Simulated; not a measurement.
# BaO3, PBEsol: a self-consistent calculation at fixed positions

Program: an electronic-structure code (development build), plane waves with its own PAW datasets. The cell is a crystal's, with a point defect. It was generated, and needn't be a real material.

## Input

Lengths are in Å, energies in eV and positions fractional. Keys for the starting density, mixing and convergence are left out.

```yaml
crystal:
  lattice:
    - [4.492169, -0.003207, -0.023306]
    - [-0.003207, 4.460403, -0.020468]
    - [-0.023306, -0.020468, 4.454206]
  atoms:
    - { symbol: Ba, position: [0.992141, 0.071997, 0.952616] }
    - { symbol: O, position: [0.449104, 0.49983, 0.030994] }
    - { symbol: O, position: [0.929343, 0.522121, 0.487158] }
    - { symbol: O, position: [0.438095, 0.933937, 0.498193] }
kpoints:
  mp_grid: { grid: [4, 4, 4], shift: [0.0, 0.5, 0.0] }
magnetization:
  spin_polarized: false
scf:
  occupations: { method: fermi_dirac }
  lower_state_search: "off"
hamiltonian:
  pseudopotentials: { kind: paw }
  xc: pbesol
basis:
  ecutwfc: 420
```

## Result

- Free energy: -7536.3769 eV per cell, -1884.0942 eV per atom (its zero depends on the PAW datasets)
- Energy extrapolated to zero smearing: -7536.1985 eV per cell
- Valence electrons: 28
- k-points at the start of the run: 32
- Spin: not polarised

Electrons near each atom are the smooth valence density's integral over a sphere (radii in Å: Ba 1.40, O 0.95). The spheres may overlap, only waves up to 11 Å⁻¹ are summed, and the values aren't ionic charges.

| Atom | Electrons |
|---|---|
| Ba 1 | 7.26 |
| O 2 | 5.19 |
| O 3 | 5.19 |
| O 4 | 5.17 |

Long-wave Fourier components of the smooth valence density, as its integral over the cell times exp(-iG·r), in electrons:

| h k l | d, Å | Re | Im |
|---|---|---|---|
| 1 0 0 | 4.492 | 0.65 | -1.12 |
| 0 1 0 | 4.460 | -0.53 | 0.33 |
| 0 0 1 | 4.454 | 0.15 | 0.18 |
| 1 0 -1 | 3.179 | -0.28 | -3.09 |
| 1 -1 0 | 3.167 | -0.67 | 0.85 |
| 0 1 -1 | 3.166 | -1.39 | -6.19 |
| 1 1 0 | 3.163 | 0.32 | -4.64 |
| 1 0 1 | 3.146 | -0.71 | 0.20 |
| 0 1 1 | 3.137 | -0.34 | -1.82 |
| 1 1 -1 | 2.596 | 11.7 | 3.83 |
| 1 -1 -1 | 2.582 | 13.0 | 4.11 |
| 1 -1 1 | 2.580 | 12.4 | 4.59 |
| 1 1 1 | 2.562 | 12.4 | 4.43 |
| 2 0 0 | 2.246 | 8.72 | 7.05 |

This state isn't known to be the ground state.
